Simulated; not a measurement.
# Bi2Ag2I2, a composed functional: a self-consistent calculation at fixed positions

Program: an electronic-structure code (development build), plane waves with its own PAW datasets. The cell is a known structure type with other elements put in, at an estimated volume. It was generated, and needn't be a real material.

## Input

Lengths are in Å, energies in eV and positions fractional. Keys for the starting density, mixing and convergence are left out.

```yaml
crystal:
  lattice:
    - [4.130493, 0.0, 0.0]
    - [0.0, 4.130493, 0.0]
    - [0.0, 0.0, 9.467747]
  atoms:
    - { symbol: Bi, position: [0.25, 0.25, 0.13358] }
    - { symbol: Bi, position: [0.75, 0.75, 0.86642] }
    - { symbol: Ag, position: [0.25, 0.75, 0.0] }
    - { symbol: Ag, position: [0.75, 0.25, 0.0] }
    - { symbol: I, position: [0.25, 0.25, 0.66586] }
    - { symbol: I, position: [0.75, 0.75, 0.33414] }
kpoints:
  mp_grid: { grid: [4, 4, 2], shift: [0.5, 0.5, 0.0] }
magnetization:
  spin_polarized: false
scf:
  occupations: { method: fermi_dirac }
  lower_state_search: "off"
hamiltonian:
  pseudopotentials: { kind: paw }
  xc: { exchange: r2scan, correlation: pbesol }
basis:
  ecutwfc: 500
```

## Result

- Free energy: -55144.8880 eV per cell, -9190.8147 eV per atom (its zero depends on the PAW datasets)
- Energy extrapolated to zero smearing: -55144.8266 eV per cell
- Valence electrons: 102
- k-points at the start of the run: 6
- Spin: not polarised

Electrons near each atom are the smooth valence density's integral over a sphere (radii in Å: Bi 1.40, Ag 1.40, I 1.40). The spheres may overlap, only waves up to 11 Å⁻¹ are summed, and the values aren't ionic charges.

| Atom | Electrons |
|---|---|
| Bi 1 | 13.33 |
| Bi 2 | 13.33 |
| Ag 3 | 18.93 |
| Ag 4 | 18.93 |
| I 5 | 15.06 |
| I 6 | 15.06 |

Long-wave Fourier components of the smooth valence density, as its integral over the cell times exp(-iG·r), in electrons:

| h k l | d, Å | Re | Im |
|---|---|---|---|
| 0 0 1 | 9.468 | 38.4 | 0.00 |
| 0 0 2 | 4.734 | 16.1 | 0.00 |
| 0 1 1 | 3.786 | 6.37 | 0.00 |
| 0 1 -1 | 3.786 | -6.37 | 0.00 |
| 1 0 1 | 3.786 | 6.37 | 0.00 |
| 1 0 -1 | 3.786 | -6.37 | 0.00 |
| 0 0 3 | 3.156 | 33.8 | 0.00 |
| 0 1 2 | 3.112 | -34.4 | 0.00 |
| 0 1 -2 | 3.112 | 34.4 | 0.00 |
| 1 0 2 | 3.112 | -34.4 | 0.00 |
| 1 0 -2 | 3.112 | 34.4 | 0.00 |
| 1 1 0 | 2.921 | -10.4 | 0.00 |
| 1 -1 0 | 2.921 | 10.4 | 0.00 |
| 1 1 1 | 2.791 | 23.6 | 0.00 |

This state isn't known to be the ground state.
